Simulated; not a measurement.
# Sr6Mo3Fe3O18, revPBE: a self-consistent calculation at fixed positions

Program: an electronic-structure code (development build), plane waves with its own PAW datasets. The cell is a slab in vacuum. It was generated, and needn't be a real material.

## Input

Lengths are in Å, energies in eV and positions fractional. Keys for the starting density, mixing and convergence are left out.

```yaml
crystal:
  lattice:
    - [5.606497, 0.0, 0.0]
    - [0.026289, -5.587973, 0.0]
    - [0.0, 0.0, 27.07236698]
  atoms:
    - { symbol: Sr, position: [0.623422, 0.098783, 0.38711357] }
    - { symbol: Sr, position: [0.116789, 0.602978, 0.53691504] }
    - { symbol: Sr, position: [0.607499, 0.11708, 0.68233373] }
    - { symbol: Sr, position: [0.11743, 0.620665, 0.38909765] }
    - { symbol: Sr, position: [0.606659, 0.102777, 0.53716425] }
    - { symbol: Sr, position: [0.125918, 0.596083, 0.68562916] }
    - { symbol: Mo, position: [0.629056, 0.636701, 0.31915637] }
    - { symbol: Mo, position: [0.116118, 0.109973, 0.46410704] }
    - { symbol: Mo, position: [0.608644, 0.610524, 0.60782944] }
    - { symbol: Fe, position: [0.108217, 0.120087, 0.31660414] }
    - { symbol: Fe, position: [0.613667, 0.626236, 0.46070629] }
    - { symbol: Fe, position: [0.114703, 0.11333, 0.61002268] }
    - { symbol: O, position: [0.611252, 0.625056, 0.39600225] }
    - { symbol: O, position: [0.109399, 0.117836, 0.54108569] }
    - { symbol: O, position: [0.598475, 0.62822, 0.68602672] }
    - { symbol: O, position: [0.12146, 0.1146, 0.38294366] }
    - { symbol: O, position: [0.625129, 0.608082, 0.53033085] }
    - { symbol: O, position: [0.117522, 0.108412, 0.679714] }
    - { symbol: O, position: [0.364458, 0.366462, 0.31884115] }
    - { symbol: O, position: [0.869121, 0.866926, 0.46419827] }
    - { symbol: O, position: [0.36801, 0.3688, 0.61134738] }
    - { symbol: O, position: [0.868544, 0.35565, 0.31397329] }
    - { symbol: O, position: [0.362689, 0.862616, 0.46298483] }
    - { symbol: O, position: [0.858223, 0.361769, 0.60978459] }
    - { symbol: O, position: [0.868149, 0.872238, 0.31650327] }
    - { symbol: O, position: [0.374526, 0.35626, 0.46311686] }
    - { symbol: O, position: [0.858913, 0.8805, 0.60716931] }
    - { symbol: O, position: [0.357795, 0.863887, 0.31673394] }
    - { symbol: O, position: [0.860534, 0.377813, 0.46283352] }
    - { symbol: O, position: [0.35756, 0.864345, 0.61126728] }
kpoints:
  mp_grid: { grid: [3, 3, 1], shift: [0.5, 0.5, 0.0] }
magnetization:
  spin_polarized: false
scf:
  occupations: { method: fermi_dirac, width: 0.0928 }
  lower_state_search: "off"
hamiltonian:
  pseudopotentials: { kind: paw }
  xc: revpbe
efield:
  axis: 3
  dipole_correction: true
basis:
  ecutwfc: 420
```

## Result

- Free energy: -59880.7051 eV per cell, -1996.0235 eV per atom (its zero depends on the PAW datasets)
- Energy extrapolated to zero smearing: -59880.5324 eV per cell
- Valence electrons: 258
- k-points at the start of the run: 5
- Spin: not polarised

Electrons near each atom are the smooth valence density's integral over a sphere (radii in Å: Sr 1.40, Mo 1.40, Fe 1.40, O 0.95). The spheres may overlap, only waves up to 11 Å⁻¹ are summed, and the values aren't ionic charges.

| Atom | Electrons |
|---|---|
| Sr 1 | 8.04 |
| Sr 2 | 8.02 |
| Sr 3 | 7.99 |
| Sr 4 | 8.02 |
| Sr 5 | 8.03 |
| Sr 6 | 7.97 |
| Mo 7 | 12.87 |
| Mo 8 | 13.01 |
| Mo 9 | 13.10 |
| Fe 10 | 16.49 |
| Fe 11 | 16.99 |
| Fe 12 | 16.71 |
| O 13 | 5.74 |
| O 14 | 5.69 |
| O 15 | 5.59 |
| O 16 | 5.69 |
| O 17 | 5.68 |
| O 18 | 5.60 |
| O 19 | 5.58 |
| O 20 | 5.71 |
| O 21 | 5.72 |
| O 22 | 5.62 |
| O 23 | 5.72 |
| O 24 | 5.69 |
| O 25 | 5.69 |
| O 26 | 5.67 |
| O 27 | 5.67 |
| O 28 | 5.63 |
| O 29 | 5.66 |
| O 30 | 5.70 |

Long-wave Fourier components of the smooth valence density, as the integral over the cell of the density times exp(-iG·r), in electrons:

| h k l | d, Å | Re | Im |
|---|---|---|---|
| 0 0 1 | 27.072 | -184 | -11.6 |
| 0 0 2 | 13.536 | 34.6 | 5.22 |
| 0 0 3 | 9.024 | 54.5 | 11.8 |
| 0 0 4 | 6.768 | -34.6 | -13.0 |
| 1 0 0 | 5.606 | 1.79 | -2.42 |
| 0 1 0 | 5.588 | 4.96 | -0.41 |
| 1 0 1 | 5.490 | 2.47 | -2.06 |
| 1 0 -1 | 5.490 | -1.70 | 2.68 |
| 0 1 1 | 5.473 | -0.39 | -2.93 |
| 0 1 -1 | 5.473 | -3.97 | 0.57 |
| 0 0 5 | 5.415 | -23.2 | -13.8 |
| 1 0 2 | 5.180 | -8.07 | 3.29 |
| 1 0 -2 | 5.180 | -0.87 | 4.74 |
| 0 1 2 | 5.165 | -8.76 | 3.49 |

This state isn't known to be the ground state. Spin polarisation was switched off, and a magnetic state may lie much lower.
